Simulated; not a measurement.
# Ge3Si5, r2SCAN: a self-consistent calculation at fixed positions

Program: an electronic-structure code (development build), plane waves with its own PAW datasets. The cell is a crystal's, with a point defect. It was generated, and needn't be a real material.

## Input

Lengths are in Å, energies in eV and positions fractional. Keys for the starting density, mixing and convergence are left out.

```yaml
crystal:
  lattice:
    - [10.321229, -0.087895, -0.185773]
    - [-0.030704, 3.30585, -0.109489]
    - [-0.076484, -0.129041, 4.104423]
  atoms:
    - { symbol: Ge, position: [0.366317, 0.224881, 0.218681] }
    - { symbol: Ge, position: [0.123661, 0.701176, 0.649049] }
    - { symbol: Si, position: [0.892364, 0.219918, 0.387862] }
    - { symbol: Ge, position: [0.613234, 0.750048, 0.844676] }
    - { symbol: Si, position: [0.149966, 0.236732, 0.11699] }
    - { symbol: Si, position: [0.372236, 0.724618, 0.600512] }
    - { symbol: Si, position: [0.643828, 0.255623, 0.397091] }
    - { symbol: Si, position: [0.85319, 0.74978, 0.876633] }
kpoints:
  mp_grid: { grid: [2, 5, 5], shift: [0.0, 0.0, 0.5] }
magnetization:
  spin_polarized: false
scf:
  occupations: { method: fermi_dirac }
  lower_state_search: "off"
hamiltonian:
  pseudopotentials: { kind: paw }
  xc: r2scan
basis:
  ecutwfc: 500
```

## Result

- Free energy: -16098.3321 eV per cell, -2012.2915 eV per atom (its zero depends on the PAW datasets)
- Energy extrapolated to zero smearing: -16098.2765 eV per cell
- Valence electrons: 62
- k-points at the start of the run: 26
- Spin: not polarised

Electrons near each atom are the smooth valence density's integral over a sphere (radii in Å: Ge 1.40, Si 1.40). The spheres may overlap, only waves up to 11 Å⁻¹ are summed, and the values aren't ionic charges.

| Atom | Electrons |
|---|---|
| Ge 1 | 13.38 |
| Ge 2 | 12.97 |
| Si 3 | 3.20 |
| Ge 4 | 13.06 |
| Si 5 | 3.36 |
| Si 6 | 3.50 |
| Si 7 | 3.20 |
| Si 8 | 3.17 |

Long-wave Fourier components of the smooth valence density, as its integral over the cell times exp(-iG·r), in electrons:

| h k l | d, Å | Re | Im |
|---|---|---|---|
| 1 0 0 | 10.315 | -7.23 | -8.23 |
| 2 0 0 | 5.157 | -1.01 | -9.33 |
| 0 0 1 | 4.096 | 0.03 | 6.02 |
| 1 0 -1 | 3.857 | -0.88 | 0.30 |
| 1 0 1 | 3.759 | -15.6 | 11.5 |
| 3 0 0 | 3.438 | 5.90 | -3.80 |
| 0 1 0 | 3.300 | -1.37 | 8.47 |
| 2 0 -1 | 3.268 | -23.9 | -1.21 |
| 1 -1 0 | 3.161 | 3.79 | -3.68 |
| 2 0 1 | 3.150 | 23.8 | 3.72 |
| 1 1 0 | 3.126 | -9.32 | 5.89 |
| 2 -1 0 | 2.805 | -25.0 | 1.68 |
| 2 1 0 | 2.756 | 24.5 | 6.77 |
| 3 0 -1 | 2.683 | 11.9 | 15.0 |

This state isn't known to be the ground state.
